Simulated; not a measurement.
# HgO2Rb2, r2SCAN: a self-consistent calculation at fixed positions

Program: an electronic-structure code (development build), plane waves with its own PAW datasets. The cell is a known structure type with other elements put in, at an estimated volume. It was generated, and needn't be a real material.

## Input

Lengths are in Å, energies in eV and positions fractional. Keys for the starting density, mixing and convergence are left out.

```yaml
crystal:
  lattice:
    - [0.0, 4.120862, 0.0]
    - [4.120862, 0.0, 0.0]
    - [2.060431, 2.060431, -7.345015]
  atoms:
    - { symbol: Hg, position: [0.0, 0.0, 0.0] }
    - { symbol: O, position: [0.1399, 0.1399, 0.7202] }
    - { symbol: O, position: [0.8601, 0.8601, 0.2798] }
    - { symbol: Rb, position: [0.3302, 0.3302, 0.3396] }
    - { symbol: Rb, position: [0.6698, 0.6698, 0.6604] }
kpoints:
  mp_grid: { grid: [5, 5, 3], shift: [0.5, 0.5, 0.0] }
magnetization:
  spin_polarized: false
scf:
  occupations: { method: gaussian, width: 0.0683 }
  lower_state_search: "off"
hamiltonian:
  pseudopotentials: { kind: paw }
  xc: r2scan
basis:
  ecutwfc: 500
```

## Result

- Free energy: -21521.4187 eV per cell, -4304.2837 eV per atom (its zero depends on the PAW datasets)
- Energy extrapolated to zero smearing: -21521.4187 eV per cell
- Valence electrons: 50
- k-points at the start of the run: 24
- Spin: not polarised

Electrons near each atom are the smooth valence density's integral over a sphere (radii in Å: Hg 1.40, O 0.95, Rb 1.40). The spheres may overlap, only waves up to 11 Å⁻¹ are summed, and the values aren't ionic charges.

| Atom | Electrons |
|---|---|
| Hg 1 | 18.69 |
| O 2 | 5.56 |
| O 3 | 5.56 |
| Rb 4 | 7.49 |
| Rb 5 | 7.49 |

Long-wave Fourier components of the smooth valence density, as its integral over the cell times exp(-iG·r), in electrons:

| h k l | d, Å | Re | Im |
|---|---|---|---|
| 0 0 1 | 7.345 | 7.82 | 0.00 |
| 0 1 0 | 3.968 | 16.4 | 0.00 |
| 0 1 1 | 3.968 | 16.4 | 0.00 |
| 1 0 0 | 3.968 | 16.4 | 0.00 |
| 1 0 1 | 3.968 | 16.4 | 0.00 |
| 0 0 2 | 3.672 | 0.09 | 0.00 |
| 0 1 2 | 3.153 | 13.6 | 0.00 |
| 0 1 -1 | 3.153 | 13.6 | 0.00 |
| 1 0 2 | 3.153 | 13.6 | 0.00 |
| 1 0 -1 | 3.153 | 13.6 | 0.00 |
| 1 1 1 | 2.914 | 29.0 | 0.00 |
| 1 -1 0 | 2.914 | 29.0 | 0.00 |
| 1 1 0 | 2.708 | 5.90 | 0.00 |
| 1 1 2 | 2.708 | 5.90 | 0.00 |

This state isn't known to be the ground state.
